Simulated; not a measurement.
# IBaFe2O5, PBE: a self-consistent calculation at fixed positions

Program: an electronic-structure code (development build), plane waves with its own PAW datasets. The cell is a known structure type with other elements put in, at an estimated volume. It was generated, and needn't be a real material.

## Input

Lengths are in Å, energies in eV and positions fractional. Keys for the starting density, mixing and convergence are left out.

```yaml
crystal:
  lattice:
    - [4.107458, 0.0, 0.0]
    - [0.0, 4.092564, 0.0]
    - [0.0, 0.0, 7.897706]
  atoms:
    - { symbol: I, position: [0.0, 0.0, 0.5] }
    - { symbol: Ba, position: [0.0, 0.0, 0.0] }
    - { symbol: Fe, position: [0.5, 0.5, 0.26421] }
    - { symbol: Fe, position: [0.5, 0.5, 0.73579] }
    - { symbol: O, position: [0.5, 0.5, 0.0] }
    - { symbol: O, position: [0.5, 0.0, 0.3143] }
    - { symbol: O, position: [0.5, 0.0, 0.6857] }
    - { symbol: O, position: [0.0, 0.5, 0.3129] }
    - { symbol: O, position: [0.0, 0.5, 0.6871] }
kpoints:
  mp_grid: { grid: [5, 5, 3], shift: [0.5, 0.5, 0.0] }
magnetization:
  spin_polarized: false
scf:
  occupations: { method: fermi_dirac }
  lower_state_search: "off"
hamiltonian:
  pseudopotentials: { kind: paw }
  xc: pbe
basis:
  ecutwfc: 420
```

## Result

- Free energy: -25254.2807 eV per cell, -2806.0312 eV per atom (its zero depends on the PAW datasets)
- Energy extrapolated to zero smearing: -25254.0709 eV per cell
- Valence electrons: 89
- k-points at the start of the run: 18
- Spin: not polarised

Electrons near each atom are the smooth valence density's integral over a sphere (radii in Å: I 1.40, Ba 1.40, Fe 1.40, O 0.95). The spheres may overlap, only waves up to 11 Å⁻¹ are summed, and the values aren't ionic charges.

| Atom | Electrons |
|---|---|
| I 1 | 14.73 |
| Ba 2 | 7.33 |
| Fe 3 | 15.58 |
| Fe 4 | 15.58 |
| O 5 | 5.54 |
| O 6 | 5.50 |
| O 7 | 5.50 |
| O 8 | 5.50 |
| O 9 | 5.50 |

Long-wave Fourier components of the smooth valence density, as its integral over the cell times exp(-iG·r), in electrons:

| h k l | d, Å | Re | Im |
|---|---|---|---|
| 0 0 1 | 7.898 | -13.0 | 0.00 |
| 1 0 0 | 4.107 | -13.6 | 0.00 |
| 0 1 0 | 4.093 | -13.6 | 0.00 |
| 0 0 2 | 3.949 | -17.2 | 0.00 |
| 1 0 1 | 3.644 | -9.62 | 0.00 |
| 1 0 -1 | 3.644 | -9.62 | 0.00 |
| 0 1 1 | 3.634 | -9.77 | 0.00 |
| 0 1 -1 | 3.634 | -9.77 | 0.00 |
| 1 1 0 | 2.899 | 22.2 | 0.00 |
| 1 -1 0 | 2.899 | 22.2 | 0.00 |
| 1 0 2 | 2.847 | 29.9 | 0.00 |
| 1 0 -2 | 2.847 | 29.9 | 0.00 |
| 0 1 2 | 2.842 | 30.0 | 0.00 |
| 0 1 -2 | 2.842 | 30.0 | 0.00 |

This state isn't known to be the ground state.
